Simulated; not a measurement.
# I2V2O2, PBE: a self-consistent calculation at fixed positions

Program: an electronic-structure code (development build), plane waves with its own PAW datasets. The cell is a known structure type with other elements put in, then strained and with its atoms displaced. It was generated, and needn't be a real material.

## Input

Lengths are in Å, energies in eV and positions fractional. Keys for the starting density, mixing and convergence are left out.

```yaml
crystal:
  lattice:
    - [3.797605, 0.002586, 0.024026]
    - [0.002586, 3.801982, 1.2e-05]
    - [0.055132, 2.8e-05, 8.696734]
  atoms:
    - { symbol: I, position: [0.249049, 0.286386, 0.659519] }
    - { symbol: I, position: [0.733876, 0.760981, 0.363552] }
    - { symbol: V, position: [0.209351, 0.232693, 0.206765] }
    - { symbol: V, position: [0.755636, 0.752359, 0.792569] }
    - { symbol: O, position: [0.744708, 0.26926, 0.988724] }
    - { symbol: O, position: [0.252509, 0.734189, 0.991392] }
kpoints:
  mp_grid: { grid: [5, 5, 2], shift: [0.5, 0.0, 0.5] }
magnetization:
  spin_polarized: true
scf:
  occupations: { method: fermi_dirac, width: 0.0707 }
hamiltonian:
  pseudopotentials: { kind: paw }
  xc: pbe
basis:
  ecutwfc: 420
```

## Result

- Free energy: -21980.4907 eV per cell, -3663.4151 eV per atom (its zero depends on the PAW datasets)
- Energy extrapolated to zero smearing: -21980.4558 eV per cell
- Valence electrons: 72
- k-points at the start of the run: 25
- Spin: collinear
- Total spin moment of the cell: about 4.0 μB

Electrons near each atom are the smooth valence density's integral over a sphere (radii in Å: I 1.40, V 1.40, O 0.95). The spheres may overlap, only waves up to 11 Å⁻¹ are summed, and the values aren't ionic charges. The spin moments are the program's own, from other spheres that don't overlap.

| Atom | Electrons | Spin moment, μB |
|---|---|---|
| I 1 | 15.14 | -0.07 |
| I 2 | 15.12 | -0.07 |
| V 3 | 11.50 | 2.52 |
| V 4 | 11.59 | 2.31 |
| O 5 | 5.30 | -0.82 |
| O 6 | 5.29 | -0.82 |

Long-wave Fourier components of the smooth valence density, as its integral over the cell times exp(-iG·r), in electrons:

| h k l | d, Å | Re | Im |
|---|---|---|---|
| 0 0 1 | 8.696 | -0.64 | 2.11 |
| 0 0 2 | 4.348 | -14.1 | 2.32 |
| 0 1 0 | 3.802 | -1.82 | 0.36 |
| 1 0 0 | 3.797 | 1.39 | 0.24 |
| 1 0 1 | 3.496 | 2.00 | -2.25 |
| 0 1 -1 | 3.484 | -0.37 | 2.25 |
| 0 1 1 | 3.484 | 0.64 | -5.15 |
| 1 0 -1 | 3.464 | 0.37 | -0.22 |
| 0 0 3 | 2.899 | 14.8 | -2.42 |
| 1 0 2 | 2.878 | -28.7 | 0.47 |
| 0 1 -2 | 2.862 | 25.2 | 0.37 |
| 0 1 2 | 2.862 | -27.1 | 4.69 |
| 1 0 -2 | 2.842 | 24.3 | 4.33 |
| 1 1 0 | 2.689 | -24.8 | -0.68 |

This state isn't known to be the ground state.
